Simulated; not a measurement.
# Pu2O4, r2SCAN: a self-consistent calculation at fixed positions

Program: an electronic-structure code (development build), plane waves with its own PAW datasets. The cell is a known structure type with other elements put in, at an estimated volume. It was generated, and needn't be a real material.

## Input

Lengths are in Å, energies in eV and positions fractional. Keys for the starting density, mixing and convergence are left out.

```yaml
crystal:
  lattice:
    - [2.70350564, 2.70350564, 0.0]
    - [-2.70350564, 2.70350564, 0.0]
    - [0.0, 0.0, 5.40701128]
  atoms:
    - { symbol: Pu, position: [0.0, 0.0, 0.0], spin: 4.0 }
    - { symbol: Pu, position: [0.5, 0.5, 0.5], spin: 4.0 }
    - { symbol: O, position: [0.5, 0.0, 0.25] }
    - { symbol: O, position: [0.0, 0.5, 0.75] }
    - { symbol: O, position: [0.5, 0.0, 0.75] }
    - { symbol: O, position: [0.0, 0.5, 0.25] }
kpoints:
  mp_grid: { grid: [5, 5, 4], shift: [0.0, 0.0, 0.5] }
magnetization:
  spin_polarized: true
scf:
  occupations: { method: fermi_dirac, width: 0.0815 }
hamiltonian:
  pseudopotentials: { kind: paw }
  xc: r2scan
basis:
  ecutwfc: 500
```

## Result

- Free energy: -32442.3545 eV per cell, -5407.0591 eV per atom (its zero depends on the PAW datasets)
- Energy extrapolated to zero smearing: -32442.3527 eV per cell
- Valence electrons: 56
- k-points at the start of the run: 50 (the crystal's symmetry wasn't imposed)
- Spin: collinear
- Total spin moment of the cell: about 8.0 μB

Electrons near each atom are the smooth valence density's integral over a sphere (radii in Å: Pu 1.40, O 0.95). The spheres may overlap, only waves up to 11 Å⁻¹ are summed, and the values aren't ionic charges. The spin moments are the program's own, from other spheres that don't overlap.

| Atom | Electrons | Spin moment, μB |
|---|---|---|
| Pu 1 | 13.21 | 3.67 |
| Pu 2 | 13.21 | 3.67 |
| O 3 | 5.76 | -0.04 |
| O 4 | 5.76 | -0.04 |
| O 5 | 5.76 | -0.04 |
| O 6 | 5.76 | -0.04 |

Long-wave Fourier components of the smooth valence density, as the integral over the cell of the density times exp(-iG·r), in electrons:

| h k l | d, Å | Re | Im |
|---|---|---|---|
| 0 1 1 | 3.122 | 15.5 | 0.00 |
| 0 1 -1 | 3.122 | 15.5 | 0.00 |
| 1 0 1 | 3.122 | 15.5 | 0.00 |
| 1 0 -1 | 3.122 | 15.6 | 0.00 |
| 0 0 2 | 2.704 | -4.26 | 0.00 |
| 1 1 0 | 2.704 | -4.27 | 0.00 |
| 1 -1 0 | 2.704 | -4.27 | 0.00 |
| 1 1 -1 | 2.418 | -0.02 | 0.00 |
| 1 -1 -1 | 2.418 | 0.02 | 0.00 |
| 0 2 0 | 1.912 | 17.5 | 0.00 |
| 1 1 2 | 1.912 | 17.5 | 0.00 |
| 1 1 -2 | 1.912 | 17.5 | 0.00 |
| 1 -1 2 | 1.912 | 17.5 | 0.00 |
| 1 -1 -2 | 1.912 | 17.5 | 0.00 |

This state isn't known to be the ground state. An open f shell has many self-consistent states, and a run often ends in a higher one.
